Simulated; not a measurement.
# TbSi2Pd2, PBE +U: a self-consistent calculation at fixed positions

Program: an electronic-structure code (development build), plane waves with its own PAW datasets. The cell matches entry 1538945 of the Crystallography Open Database, at 0.998 times its volume per atom.

## Input

Lengths are in Å, energies in eV and positions fractional. Keys for the starting density, mixing and convergence are left out.

```yaml
crystal:
  lattice:
    - [-2.06541968, 2.06541968, 4.93322543]
    - [2.06541968, -2.06541968, 4.93322543]
    - [2.06541968, 2.06541968, -4.93322543]
  atoms:
    - { symbol: Tb, position: [0.0, 0.0, 0.0] }
    - { symbol: Si, position: [0.385, 0.385, 0.0] }
    - { symbol: Si, position: [0.615, 0.615, 0.0] }
    - { symbol: Pd, position: [0.75, 0.25, 0.5] }
    - { symbol: Pd, position: [0.25, 0.75, 0.5] }
kpoints:
  mp_grid: { grid: [5, 5, 6], shift: [0.0, 0.0, 0.5] }
magnetization:
  spin_polarized: true
scf:
  occupations: { method: fermi_dirac }
hamiltonian:
  pseudopotentials: { kind: paw }
  xc: pbe
  hubbard:
    projectors: all-electron-ortho-atomic
    sites: [{ species: Tb, l: f, u_eff: 5.54 }]
basis:
  ecutwfc: 420
```

## Result

- Free energy: -25165.3505 eV per cell, -5033.0701 eV per atom (its zero depends on the PAW datasets)
- Energy extrapolated to zero smearing: -25165.3121 eV per cell
- Valence electrons: 63
- k-points at the start of the run: 75 (the crystal's symmetry wasn't imposed)
- Spin: collinear
- Total spin moment of the cell: about 6.1 μB

Electrons near each atom are the smooth valence density's integral over a sphere (radii in Å: Tb 1.40, Si 1.40, Pd 1.40). The spheres may overlap, only waves up to 11 Å⁻¹ are summed, and the values aren't ionic charges. The spin moments are the program's own, from other spheres that don't overlap.

| Atom | Electrons | Spin moment, μB |
|---|---|---|
| Tb 1 | 16.67 | 6.07 |
| Si 2 | 3.78 | -0.01 |
| Si 3 | 3.78 | -0.01 |
| Pd 4 | 17.58 | 0.01 |
| Pd 5 | 17.58 | 0.01 |

Eigenvalues of the Hubbard occupation matrices (spin up; spin down):

- Tb 1 4f: 1.00 1.00 1.00 1.00 1.00 1.00 1.00; 0.00 0.00 0.00 0.00 0.01 0.01 1.00

Long-wave Fourier components of the smooth valence density, as its integral over the cell times exp(-iG·r), in electrons:

| h k l | d, Å | Re | Im |
|---|---|---|---|
| 1 1 -1 | 4.933 | -14.4 | 0.00 |
| 0 1 0 | 3.810 | 10.7 | 0.00 |
| 0 1 -1 | 3.810 | 10.7 | 0.00 |
| 1 0 0 | 3.810 | 10.7 | 0.00 |
| 1 0 -1 | 3.810 | 10.7 | 0.00 |
| 0 0 1 | 2.921 | -9.63 | 0.00 |
| 1 -1 0 | 2.921 | -9.63 | 0.00 |
| 1 2 -2 | 2.573 | 10.7 | 0.00 |
| 1 2 -1 | 2.573 | 10.7 | 0.00 |
| 2 1 -1 | 2.573 | 10.7 | 0.00 |
| 2 1 -2 | 2.573 | 10.7 | 0.00 |
| 0 2 -1 | 2.513 | 29.7 | 0.00 |
| 1 1 0 | 2.513 | 29.7 | 0.00 |
| 1 1 -2 | 2.513 | 29.7 | 0.00 |

This state isn't known to be the ground state. An open f shell has many self-consistent states, and a run often ends in a higher one.
